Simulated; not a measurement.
# H2Ta6, r2SCAN: a self-consistent calculation at fixed positions

Program: an electronic-structure code (development build), plane waves with its own PAW datasets. The cell is a known structure type with other elements put in, then strained and with its atoms displaced. It was generated, and needn't be a real material.

## Input

Lengths are in Å, energies in eV and positions fractional. Keys for the starting density, mixing and convergence are left out.

```yaml
crystal:
  lattice:
    - [2.685499, 4.507871, 0.016605]
    - [-2.651453, 4.488215, 0.090201]
    - [-0.084305, -2.937567, 5.266924]
  atoms:
    - { symbol: H, position: [0.168858, 0.209969, 0.594509] }
    - { symbol: H, position: [0.817179, 0.79842, 0.385438] }
    - { symbol: Ta, position: [0.479792, 0.05111, 0.261851] }
    - { symbol: Ta, position: [0.753325, 0.443433, 0.255116] }
    - { symbol: Ta, position: [0.048257, 0.746477, 0.239353] }
    - { symbol: Ta, position: [0.560863, 0.929542, 0.739232] }
    - { symbol: Ta, position: [0.246529, 0.584108, 0.738353] }
    - { symbol: Ta, position: [0.917025, 0.264277, 0.742571] }
kpoints:
  mp_grid: { grid: [4, 4, 4], shift: [0.5, 0.5, 0.0] }
magnetization:
  spin_polarized: false
scf:
  occupations: { method: fermi_dirac }
  lower_state_search: "off"
hamiltonian:
  pseudopotentials: { kind: paw }
  xc: r2scan
basis:
  ecutwfc: 500
```

## Result

- Free energy: -59694.4374 eV per cell, -7461.8047 eV per atom (its zero depends on the PAW datasets)
- Energy extrapolated to zero smearing: -59694.2988 eV per cell
- Valence electrons: 80
- k-points at the start of the run: 32
- Spin: not polarised

Electrons near each atom are the smooth valence density's integral over a sphere (radii in Å: H 0.66, Ta 1.40). The spheres may overlap, only waves up to 11 Å⁻¹ are summed, and the values aren't ionic charges.

| Atom | Electrons |
|---|---|
| H 1 | 0.79 |
| H 2 | 0.92 |
| Ta 3 | 11.30 |
| Ta 4 | 11.18 |
| Ta 5 | 11.32 |
| Ta 6 | 11.10 |
| Ta 7 | 11.08 |
| Ta 8 | 11.17 |

Long-wave Fourier components of the smooth valence density, as its integral over the cell times exp(-iG·r), in electrons:

| h k l | d, Å | Re | Im |
|---|---|---|---|
| 0 0 1 | 5.300 | -3.66 | -0.10 |
| 0 1 0 | 4.437 | -0.13 | 2.59 |
| 1 0 0 | 4.409 | 0.19 | 4.25 |
| 1 1 -1 | 4.301 | -1.72 | -2.04 |
| 1 0 -1 | 4.005 | -6.22 | 0.04 |
| 1 1 0 | 3.954 | -5.27 | 0.99 |
| 0 1 -1 | 3.904 | -5.05 | 1.13 |
| 0 1 1 | 3.054 | 3.13 | 0.30 |
| 1 0 1 | 2.991 | 6.08 | -0.25 |
| 1 1 -2 | 2.944 | 2.53 | 0.16 |
| 1 -1 0 | 2.668 | -17.7 | 0.64 |
| 0 0 2 | 2.650 | -32.8 | -1.58 |
| 1 0 -2 | 2.631 | 2.15 | -1.36 |
| 1 1 1 | 2.626 | 3.41 | 2.04 |

This state isn't known to be the ground state.
